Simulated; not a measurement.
# Ba16O16, r2SCAN +U: a self-consistent calculation at fixed positions

Program: an electronic-structure code (development build), plane waves with its own PAW datasets. The cell is a crystal's, with a point defect. It was generated, and needn't be a real material.

## Input

Lengths are in Å, energies in eV and positions fractional. Keys for the starting density, mixing and convergence are left out.

```yaml
crystal:
  lattice:
    - [-5.52657774, 5.52657774, 5.52657774]
    - [5.52657774, -5.52657774, 5.52657774]
    - [5.52657774, 5.52657774, -5.52657774]
  atoms:
    - { symbol: Ba, position: [0.993109658, 0.993109658, 0.0] }
    - { symbol: Ba, position: [0.993109658, 0.25, 0.743109658] }
    - { symbol: Ba, position: [0.0, 0.5, 0.5] }
    - { symbol: Ba, position: [0.0, 0.75, 0.25] }
    - { symbol: Ba, position: [0.25, 0.993109658, 0.743109658] }
    - { symbol: Ba, position: [0.25, 0.25, 0.5] }
    - { symbol: Ba, position: [0.25, 0.506890342, 0.256890342] }
    - { symbol: Ba, position: [0.25, 0.75, 0.0] }
    - { symbol: Ba, position: [0.5, 0.0, 0.5] }
    - { symbol: Ba, position: [0.506890342, 0.25, 0.256890342] }
    - { symbol: Ba, position: [0.506890342, 0.506890342, 0.0] }
    - { symbol: Ba, position: [0.5, 0.75, 0.75] }
    - { symbol: Ba, position: [0.75, 0.0, 0.25] }
    - { symbol: Ba, position: [0.75, 0.25, 0.0] }
    - { symbol: Ba, position: [0.75, 0.5, 0.75] }
    - { symbol: Ba, position: [0.75, 0.75, 0.5] }
    - { symbol: O, position: [0.5, 0.5, 0.5] }
    - { symbol: O, position: [0.5, 0.75, 0.25] }
    - { symbol: O, position: [0.5, 0.0, 0.0] }
    - { symbol: O, position: [0.5, 0.25, 0.75] }
    - { symbol: O, position: [0.75, 0.5, 0.25] }
    - { symbol: O, position: [0.75, 0.75, 0.0] }
    - { symbol: O, position: [0.75, 0.0, 0.75] }
    - { symbol: O, position: [0.75, 0.25, 0.5] }
    - { symbol: O, position: [0.0, 0.5, 0.0] }
    - { symbol: O, position: [0.0, 0.75, 0.75] }
    - { symbol: O, position: [0.0, 0.0, 0.5] }
    - { symbol: O, position: [0.0, 0.25, 0.25] }
    - { symbol: O, position: [0.25, 0.5, 0.75] }
    - { symbol: O, position: [0.25, 0.75, 0.5] }
    - { symbol: O, position: [0.25, 0.0, 0.25] }
    - { symbol: O, position: [0.25, 0.25, 0.0], spin: 1.0 }
kpoints:
  mp_grid: { grid: [3, 3, 3], shift: [0.5, 0.5, 0.5] }
magnetization:
  spin_polarized: true
scf:
  occupations: { method: fermi_dirac, width: 0.0942 }
hamiltonian:
  pseudopotentials: { kind: paw }
  xc: r2scan
  hubbard:
    projectors: all-electron-ortho-atomic
    sites: [{ species: O, l: p, u_eff: 5.01 }]
basis:
  ecutwfc: 500
total_charge: 1
```

## Result

- Free energy: -104565.4619 eV per cell, -3267.6707 eV per atom (its zero depends on the PAW datasets)
- Energy extrapolated to zero smearing: -104565.4618 eV per cell
- Valence electrons: 255
- k-points at the start of the run: 14 (the crystal's symmetry wasn't imposed)
- Spin: collinear

Electrons near each atom are the smooth valence density's integral over a sphere (radii in Å: Ba 1.40, O 0.95). The spheres may overlap, only waves up to 11 Å⁻¹ are summed, and the values aren't ionic charges. The spin moments are the program's own, from other spheres that don't overlap.

| Atom | Electrons | Spin moment, μB |
|---|---|---|
| Ba 1 | 7.38 | 0.00 |
| Ba 2 | 7.38 | 0.00 |
| Ba 3 | 7.38 | 0.00 |
| Ba 4 | 7.38 | 0.00 |
| Ba 5 | 7.38 | 0.00 |
| Ba 6 | 7.38 | 0.00 |
| Ba 7 | 7.38 | 0.00 |
| Ba 8 | 7.38 | 0.00 |
| Ba 9 | 7.38 | 0.00 |
| Ba 10 | 7.38 | 0.00 |
| Ba 11 | 7.38 | 0.00 |
| Ba 12 | 7.38 | 0.00 |
| Ba 13 | 7.38 | 0.00 |
| Ba 14 | 7.38 | 0.00 |
| Ba 15 | 7.38 | 0.00 |
| Ba 16 | 7.38 | 0.00 |
| O 17 | 5.69 | 0.00 |
| O 18 | 5.69 | 0.00 |
| O 19 | 5.69 | 0.00 |
| O 20 | 5.69 | 0.00 |
| O 21 | 5.69 | 0.00 |
| O 22 | 5.70 | 0.01 |
| O 23 | 5.69 | 0.00 |
| O 24 | 5.70 | 0.01 |
| O 25 | 5.69 | 0.00 |
| O 26 | 5.69 | 0.00 |
| O 27 | 5.69 | 0.00 |
| O 28 | 5.69 | 0.00 |
| O 29 | 5.69 | 0.00 |
| O 30 | 5.70 | 0.01 |
| O 31 | 5.69 | 0.00 |
| O 32 | 5.46 | 0.92 |

Long-wave Fourier components of the smooth valence density, as its integral over the cell times exp(-iG·r), in electrons:

| h k l | d, Å | Re | Im |
|---|---|---|---|
| 0 0 1 | 7.816 | -1.70 | 0.00 |
| 0 1 0 | 7.816 | 0.00 | 1.68 |
| 0 1 -1 | 7.816 | 0.00 | 1.68 |
| 1 0 0 | 7.816 | 0.00 | 1.70 |
| 1 0 -1 | 7.816 | 0.00 | 1.70 |
| 1 -1 0 | 7.816 | -1.68 | 0.00 |
| 1 1 -1 | 5.527 | 0.42 | 0.00 |
| 1 -1 1 | 5.527 | -0.42 | 0.00 |
| 1 -1 -1 | 5.527 | -0.42 | 0.00 |
| 0 1 -2 | 4.512 | 0.00 | 1.29 |
| 0 2 -1 | 4.512 | 1.20 | 0.00 |
| 1 0 1 | 4.512 | 0.00 | 1.32 |
| 1 1 0 | 4.512 | 1.29 | 0.00 |
| 1 -2 1 | 4.512 | 0.00 | -1.20 |

This state isn't known to be the ground state.
